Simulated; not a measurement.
# Zr4Re8, PBE with spin-orbit coupling: a self-consistent calculation at fixed positions

Program: an electronic-structure code (development build), plane waves with its own PAW datasets. The cell matches entry 1539258 of the Crystallography Open Database, at 0.999 times its volume per atom.

## Input

Lengths are in Å, energies in eV and positions fractional. Keys for the starting density, mixing and convergence are left out.

```yaml
crystal:
  lattice:
    - [5.258474, 0.0, 0.0]
    - [-2.629237, 4.553972, 0.0]
    - [0.0, 0.0, 8.588874]
  atoms:
    - { symbol: Zr, position: [0.3333, 0.6667, 0.058] }
    - { symbol: Zr, position: [0.6666, 0.3333, 0.558] }
    - { symbol: Zr, position: [0.3333, 0.6667, 0.442] }
    - { symbol: Zr, position: [0.6667, 0.3334, 0.942] }
    - { symbol: Re, position: [0.833, 0.666, 0.25] }
    - { symbol: Re, position: [0.167, 0.833, 0.75] }
    - { symbol: Re, position: [0.334, 0.167, 0.25] }
    - { symbol: Re, position: [0.167, 0.334, 0.75] }
    - { symbol: Re, position: [0.833, 0.167, 0.25] }
    - { symbol: Re, position: [0.666, 0.833, 0.75] }
    - { symbol: Re, position: [0.0, 0.0, 0.0] }
    - { symbol: Re, position: [0.0, 0.0, 0.5] }
kpoints:
  mp_grid: { grid: [4, 4, 2], shift: [0.0, 0.0, 0.5] }
magnetization:
  noncollinear: true
  spin_orbit: true
scf:
  occupations: { method: fermi_dirac, width: 0.0351 }
hamiltonian:
  pseudopotentials: { kind: paw_fr }
  xc: pbe
basis:
  ecutwfc: 420
```

## Result

- Free energy: -103902.9810 eV per cell, -8658.5817 eV per atom (its zero depends on the PAW datasets)
- Energy extrapolated to zero smearing: -103902.9603 eV per cell
- Valence electrons: 168
- k-points at the start of the run: 10
- Spin: spinor wavefunctions, with every site's spin moment under 0.01 μB

Electrons near each atom are the smooth valence density's integral over a sphere (radii in Å: Zr 1.40, Re 1.40). The spheres may overlap, only waves up to 11 Å⁻¹ are summed, and the values aren't ionic charges.

| Atom | Electrons |
|---|---|
| Zr 1 | 10.06 |
| Zr 2 | 10.06 |
| Zr 3 | 10.06 |
| Zr 4 | 10.06 |
| Re 5 | 13.96 |
| Re 6 | 13.96 |
| Re 7 | 13.96 |
| Re 8 | 13.96 |
| Re 9 | 13.96 |
| Re 10 | 13.96 |
| Re 11 | 13.98 |
| Re 12 | 13.98 |

Long-wave Fourier components of the smooth valence density, as its integral over the cell times exp(-iG·r), in electrons:

| h k l | d, Å | Re | Im |
|---|---|---|---|
| 1 -1 0 | 4.554 | 16.8 | -0.01 |
| 0 1 0 | 4.554 | 16.8 | 0.00 |
| 1 0 0 | 4.554 | 16.8 | 0.00 |
| 0 0 2 | 4.294 | -19.5 | 0.00 |
| 1 -1 1 | 4.023 | -8.70 | 0.00 |
| 1 -1 -1 | 4.023 | 8.70 | 0.00 |
| 0 1 1 | 4.023 | -8.71 | 0.00 |
| 0 1 -1 | 4.023 | 8.70 | 0.00 |
| 1 0 1 | 4.023 | 8.71 | 0.00 |
| 1 0 -1 | 4.023 | -8.70 | 0.00 |
| 1 -1 2 | 3.124 | -0.47 | 0.00 |
| 1 -1 -2 | 3.124 | -0.47 | 0.00 |
| 0 1 2 | 3.124 | -0.47 | 0.00 |
| 0 1 -2 | 3.124 | -0.46 | 0.00 |

This state isn't known to be the ground state.
